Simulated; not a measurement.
# Sn2Lu2Ag2, PBE: a self-consistent calculation at fixed positions

Program: an electronic-structure code (development build), plane waves with its own PAW datasets. The cell matches entry 7209347 of the Crystallography Open Database, at 0.976 times its volume per atom.

## Input

Lengths are in Å, energies in eV and positions fractional. Keys for the starting density, mixing and convergence are left out.

```yaml
crystal:
  lattice:
    - [4.597681, 0.0, 0.0]
    - [-2.29884, 3.98171, 0.0]
    - [0.0, 0.0, 7.17377]
  atoms:
    - { symbol: Sn, position: [0.3333, 0.6667, 0.279] }
    - { symbol: Sn, position: [0.6666, 0.3333, 0.779] }
    - { symbol: Lu, position: [0.0, 0.0, 0.0] }
    - { symbol: Lu, position: [0.0, 0.0, 0.5] }
    - { symbol: Ag, position: [0.3333, 0.6667, 0.685] }
    - { symbol: Ag, position: [0.6666, 0.3333, 0.185] }
kpoints:
  mp_grid: { grid: [5, 5, 3], shift: [0.0, 0.0, 0.5] }
magnetization:
  spin_polarized: false
scf:
  occupations: { method: fermi_dirac }
  lower_state_search: "off"
hamiltonian:
  pseudopotentials: { kind: paw }
  xc: pbe
basis:
  ecutwfc: 420
```

## Result

- Free energy: -56697.2904 eV per cell, -9449.5484 eV per atom (its zero depends on the PAW datasets)
- Energy extrapolated to zero smearing: -56697.2722 eV per cell
- Valence electrons: 116
- k-points at the start of the run: 24
- Spin: not polarised

Electrons near each atom are the smooth valence density's integral over a sphere (radii in Å: Sn 1.40, Lu 1.40, Ag 1.40). The spheres may overlap, only waves up to 11 Å⁻¹ are summed, and the values aren't ionic charges.

| Atom | Electrons |
|---|---|
| Sn 1 | 12.46 |
| Sn 2 | 12.46 |
| Lu 3 | 22.86 |
| Lu 4 | 22.86 |
| Ag 5 | 18.27 |
| Ag 6 | 18.27 |

Long-wave Fourier components of the smooth valence density, as its integral over the cell times exp(-iG·r), in electrons:

| h k l | d, Å | Re | Im |
|---|---|---|---|
| 0 1 0 | 3.982 | 14.4 | 0.00 |
| 1 -1 0 | 3.982 | 14.4 | -0.01 |
| 1 0 0 | 3.982 | 14.4 | -0.01 |
| 0 0 2 | 3.587 | 0.69 | -13.9 |
| 0 1 1 | 3.481 | -6.41 | -12.5 |
| 0 1 -1 | 3.481 | 6.41 | -12.5 |
| 1 -1 1 | 3.481 | -6.41 | -12.5 |
| 1 -1 -1 | 3.481 | 6.42 | -12.5 |
| 1 0 1 | 3.481 | 6.41 | 12.5 |
| 1 0 -1 | 3.481 | -6.42 | 12.5 |
| 0 1 2 | 2.665 | 46.4 | 5.71 |
| 0 1 -2 | 2.665 | 46.4 | -5.71 |
| 1 0 2 | 2.665 | 46.4 | 5.73 |
| 1 0 -2 | 2.665 | 46.4 | -5.71 |

This state isn't known to be the ground state.
